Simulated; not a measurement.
# V8Zr4, r2SCAN: a self-consistent calculation at fixed positions

Program: an electronic-structure code (development build), plane waves with its own PAW datasets. The cell is a crystal's, with a point defect. It was generated, and needn't be a real material.

## Input

Lengths are in Å, energies in eV and positions fractional. Keys for the starting density, mixing and convergence are left out.

```yaml
crystal:
  lattice:
    - [-3.839223, 7.633169, 3.805129]
    - [3.842097, 0.032695, 3.742612]
    - [3.877796, 3.837374, -0.003004]
  atoms:
    - { symbol: V, position: [0.307304, 0.966982, 0.615997] }
    - { symbol: V, position: [0.811958, 0.416444, 0.64282] }
    - { symbol: V, position: [0.059281, 0.698771, 0.624156] }
    - { symbol: Zr, position: [0.572996, 0.195169, 0.614941] }
    - { symbol: V, position: [0.325002, 0.951775, 0.098249] }
    - { symbol: V, position: [0.82358, 0.431537, 0.110601] }
    - { symbol: V, position: [0.321879, 0.475885, 0.594002] }
    - { symbol: V, position: [0.800054, 0.936482, 0.589183] }
    - { symbol: Zr, position: [0.012469, 0.011831, 0.980439] }
    - { symbol: V, position: [0.509269, 0.516882, 0.975186] }
    - { symbol: Zr, position: [0.128598, 0.38618, 0.247808] }
    - { symbol: Zr, position: [0.636038, 0.862235, 0.226959] }
kpoints:
  mp_grid: { grid: [2, 4, 4], shift: [0.0, 0.5, 0.0] }
magnetization:
  spin_polarized: false
scf:
  occupations: { method: fermi_dirac }
  lower_state_search: "off"
hamiltonian:
  pseudopotentials: { kind: paw }
  xc: r2scan
basis:
  ecutwfc: 500
```

## Result

- Free energy: -40113.2216 eV per cell, -3342.7685 eV per atom (its zero depends on the PAW datasets)
- Energy extrapolated to zero smearing: -40112.8168 eV per cell
- Valence electrons: 152
- k-points at the start of the run: 16
- Spin: not polarised

Electrons near each atom are the smooth valence density's integral over a sphere (radii in Å: V 1.40, Zr 1.40). The spheres may overlap, only waves up to 11 Å⁻¹ are summed, and the values aren't ionic charges.

| Atom | Electrons |
|---|---|
| V 1 | 12.14 |
| V 2 | 12.22 |
| V 3 | 12.12 |
| Zr 4 | 10.43 |
| V 5 | 12.14 |
| V 6 | 12.22 |
| V 7 | 12.14 |
| V 8 | 12.25 |
| Zr 9 | 9.90 |
| V 10 | 11.73 |
| Zr 11 | 9.87 |
| Zr 12 | 9.95 |

Long-wave Fourier components of the smooth valence density, as its integral over the cell times exp(-iG·r), in electrons:

| h k l | d, Å | Re | Im |
|---|---|---|---|
| 1 0 0 | 8.824 | -0.67 | 1.13 |
| 0 1 1 | 4.642 | -2.18 | -1.55 |
| 1 0 1 | 4.609 | -2.88 | 1.33 |
| 0 1 0 | 4.527 | -2.29 | 1.41 |
| 0 0 1 | 4.418 | -9.03 | 12.6 |
| 1 1 1 | 4.413 | -7.70 | -13.2 |
| 2 0 0 | 4.412 | -12.6 | 12.2 |
| 1 -1 0 | 4.363 | -9.61 | -9.31 |
| 1 -1 -1 | 3.859 | -4.38 | -1.96 |
| 2 0 1 | 3.819 | 7.21 | -1.01 |
| 1 1 0 | 3.760 | 3.32 | -4.44 |
| 1 0 -1 | 3.511 | -3.34 | 0.28 |
| 2 -1 0 | 3.493 | -9.12 | -3.45 |
| 2 1 1 | 3.493 | 0.97 | -0.15 |

This state isn't known to be the ground state.
